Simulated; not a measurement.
# Zn2YbAs2, PBE: a self-consistent calculation at fixed positions

Program: an electronic-structure code (development build), plane waves with its own PAW datasets. The cell is a known structure type with other elements put in, at an estimated volume. It was generated, and needn't be a real material.

## Input

Lengths are in Å, energies in eV and positions fractional. Keys for the starting density, mixing and convergence are left out.

```yaml
crystal:
  lattice:
    - [2.059335, 3.566869, 0.0]
    - [-2.059335, 3.566869, 0.0]
    - [0.0, 0.0, 7.062147]
  atoms:
    - { symbol: Zn, position: [0.3333, 0.3334, 0.6311] }
    - { symbol: Zn, position: [0.6667, 0.6666, 0.3689] }
    - { symbol: Yb, position: [0.0, 0.0, 0.0] }
    - { symbol: As, position: [0.3333, 0.3334, 0.2688] }
    - { symbol: As, position: [0.6667, 0.6666, 0.7312] }
kpoints:
  mp_grid: { grid: [5, 5, 3], shift: [0.0, 0.0, 0.5] }
magnetization:
  spin_polarized: false
scf:
  occupations: { method: fermi_dirac, width: 0.0324 }
  lower_state_search: "off"
hamiltonian:
  pseudopotentials: { kind: paw }
  xc: pbe
basis:
  ecutwfc: 420
```

## Result

- Free energy: -30148.3697 eV per cell, -6029.6739 eV per atom (its zero depends on the PAW datasets)
- Energy extrapolated to zero smearing: -30148.3671 eV per cell
- Valence electrons: 78
- k-points at the start of the run: 24
- Spin: not polarised

Electrons near each atom are the smooth valence density's integral over a sphere (radii in Å: Zn 1.40, Yb 1.40, As 1.40). The spheres may overlap, only waves up to 11 Å⁻¹ are summed, and the values aren't ionic charges.

| Atom | Electrons |
|---|---|
| Zn 1 | 11.36 |
| Zn 2 | 11.36 |
| Yb 3 | 22.04 |
| As 4 | 14.29 |
| As 5 | 14.29 |

Long-wave Fourier components of the smooth valence density, as its integral over the cell times exp(-iG·r), in electrons:

| h k l | d, Å | Re | Im |
|---|---|---|---|
| 0 0 1 | 7.062 | 3.69 | 0.00 |
| 0 1 0 | 3.567 | -2.38 | 0.00 |
| 1 0 0 | 3.567 | -2.35 | 0.00 |
| 1 1 0 | 3.567 | -2.35 | 0.00 |
| 0 0 2 | 3.531 | -5.16 | 0.00 |
| 0 1 1 | 3.184 | 17.1 | 0.00 |
| 0 1 -1 | 3.184 | 31.2 | 0.00 |
| 1 0 1 | 3.184 | 17.1 | 0.00 |
| 1 0 -1 | 3.184 | 31.2 | 0.00 |
| 1 1 1 | 3.184 | 31.2 | 0.00 |
| 1 1 -1 | 3.184 | 17.1 | 0.00 |
| 0 1 2 | 2.509 | 14.4 | 0.00 |
| 0 1 -2 | 2.509 | 33.3 | 0.00 |
| 1 0 2 | 2.509 | 14.3 | 0.00 |

This state isn't known to be the ground state.
